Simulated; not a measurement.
# CaAuI, Hartree-Fock: a self-consistent calculation at fixed positions

Program: an electronic-structure code (development build), plane waves with its own PAW datasets. The cell is a known structure type with other elements put in, then strained and with its atoms displaced. It was generated, and needn't be a real material.

## Input

Lengths are in Å, energies in eV and positions fractional. Keys for the starting density, mixing and convergence are left out.

```yaml
crystal:
  lattice:
    - [0.056523, 3.610594, 3.553802]
    - [3.533975, 0.105298, 3.505026]
    - [3.586836, 3.614679, 0.052437]
  atoms:
    - { symbol: Ca, position: [0.986548, 0.934378, 0.981799] }
    - { symbol: Au, position: [0.289258, 0.240841, 0.30529] }
    - { symbol: I, position: [0.559818, 0.550955, 0.465013] }
kpoints:
  mp_grid: { grid: [3, 3, 3], shift: [0, 0, 0] }
magnetization:
  spin_polarized: false
scf:
  occupations: { method: fermi_dirac }
hamiltonian:
  pseudopotentials: { kind: paw }
  xc: hf
basis:
  ecutwfc: 420
```

## Result

The hybrid ran on the mesh above. Its free energy and density were then corrected to a 5×5×5 mesh, by adding the change that a PBE run showed between the two meshes.

- Free energy: -22267.6264 eV per cell, -7422.5421 eV per atom (its zero depends on the PAW datasets)
- Valence electrons: 46
- k-points at the start of the run: 14
- Spin: not polarised

Electrons near each atom are the smooth valence density's integral over a sphere (radii in Å: Ca 1.40, Au 1.40, I 1.40). The spheres may overlap, only waves up to 11 Å⁻¹ are summed, and the values aren't ionic charges.

| Atom | Electrons |
|---|---|
| Ca 1 | 8.38 |
| Au 2 | 18.13 |
| I 3 | 15.25 |

Long-wave Fourier components of the smooth valence density, as its integral over the cell times exp(-iG·r), in electrons:

| h k l | d, Å | Re | Im |
|---|---|---|---|
| 1 1 1 | 4.160 | 1.98 | 22.6 |
| 0 0 1 | 4.078 | -10.5 | -15.8 |
| 1 0 0 | 4.073 | -8.54 | -9.01 |
| 0 1 0 | 3.998 | -4.95 | -7.83 |
| 1 0 1 | 3.558 | 6.32 | 6.98 |
| 0 1 1 | 3.531 | 3.93 | 5.88 |
| 1 1 0 | 3.502 | 1.06 | -1.72 |
| 1 1 2 | 2.546 | 18.3 | -6.70 |
| 2 1 1 | 2.532 | 16.4 | -10.4 |
| 1 2 1 | 2.487 | 16.9 | -6.46 |
| 1 0 -1 | 2.486 | 21.3 | -3.86 |
| 1 -1 0 | 2.468 | 21.9 | -4.82 |
| 0 1 -1 | 2.461 | 20.3 | 0.84 |
| 2 1 2 | 2.177 | -10.4 | 3.81 |

This state isn't known to be the ground state.
